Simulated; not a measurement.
# Ba2Br4, r2SCAN: a self-consistent calculation at fixed positions

Program: an electronic-structure code (development build), plane waves with its own PAW datasets. The cell is a known structure type with other elements put in, then strained and with its atoms displaced. It was generated, and needn't be a real material.

## Input

Lengths are in Å, energies in eV and positions fractional. Keys for the starting density, mixing and convergence are left out.

```yaml
crystal:
  lattice:
    - [4.939453, -0.01698, -0.008193]
    - [-0.01698, 4.944477, 0.008157]
    - [-0.013524, 0.013464, 8.106398]
  atoms:
    - { symbol: Ba, position: [0.264157, 0.301298, 0.224119] }
    - { symbol: Ba, position: [0.787916, 0.712381, 0.800649] }
    - { symbol: Br, position: [0.224201, 0.270446, 0.656536] }
    - { symbol: Br, position: [0.766017, 0.729095, 0.358892] }
    - { symbol: Br, position: [0.71572, 0.290905, 0.012704] }
    - { symbol: Br, position: [0.274091, 0.723761, 0.018099] }
kpoints:
  mp_grid: { grid: [4, 4, 3], shift: [0.0, 0.0, 0.0] }
magnetization:
  spin_polarized: false
scf:
  occupations: { method: fermi_dirac }
  lower_state_search: "off"
hamiltonian:
  pseudopotentials: { kind: paw }
  xc: r2scan
basis:
  ecutwfc: 500
```

## Result

- Free energy: -23113.2423 eV per cell, -3852.2071 eV per atom (its zero depends on the PAW datasets)
- Energy extrapolated to zero smearing: -23113.2423 eV per cell
- Valence electrons: 48
- k-points at the start of the run: 26
- Spin: not polarised

Electrons near each atom are the smooth valence density's integral over a sphere (radii in Å: Ba 1.40, Br 1.40). The spheres may overlap, only waves up to 11 Å⁻¹ are summed, and the values aren't ionic charges.

| Atom | Electrons |
|---|---|
| Ba 1 | 7.44 |
| Ba 2 | 7.40 |
| Br 3 | 6.10 |
| Br 4 | 6.11 |
| Br 5 | 6.34 |
| Br 6 | 6.34 |

Long-wave Fourier components of the smooth valence density, as its integral over the cell times exp(-iG·r), in electrons:

| h k l | d, Å | Re | Im |
|---|---|---|---|
| 0 0 1 | 8.106 | 8.89 | -1.17 |
| 0 1 0 | 4.944 | -7.01 | 0.23 |
| 1 0 0 | 4.939 | 0.45 | -0.18 |
| 0 1 1 | 4.227 | -4.54 | 1.19 |
| 1 0 -1 | 4.224 | 1.18 | -1.78 |
| 0 1 -1 | 4.215 | 0.74 | -0.12 |
| 1 0 1 | 4.212 | -5.25 | 2.48 |
| 0 0 2 | 4.053 | -3.05 | 0.00 |
| 1 -1 0 | 3.506 | 8.52 | -1.32 |
| 1 1 0 | 3.482 | -8.35 | 1.41 |
| 1 -1 -1 | 3.224 | -9.35 | -1.23 |
| 1 -1 1 | 3.213 | -6.94 | -0.67 |
| 1 1 -1 | 3.200 | 7.10 | 1.29 |
| 1 1 1 | 3.200 | 10.1 | -0.68 |

This state isn't known to be the ground state.
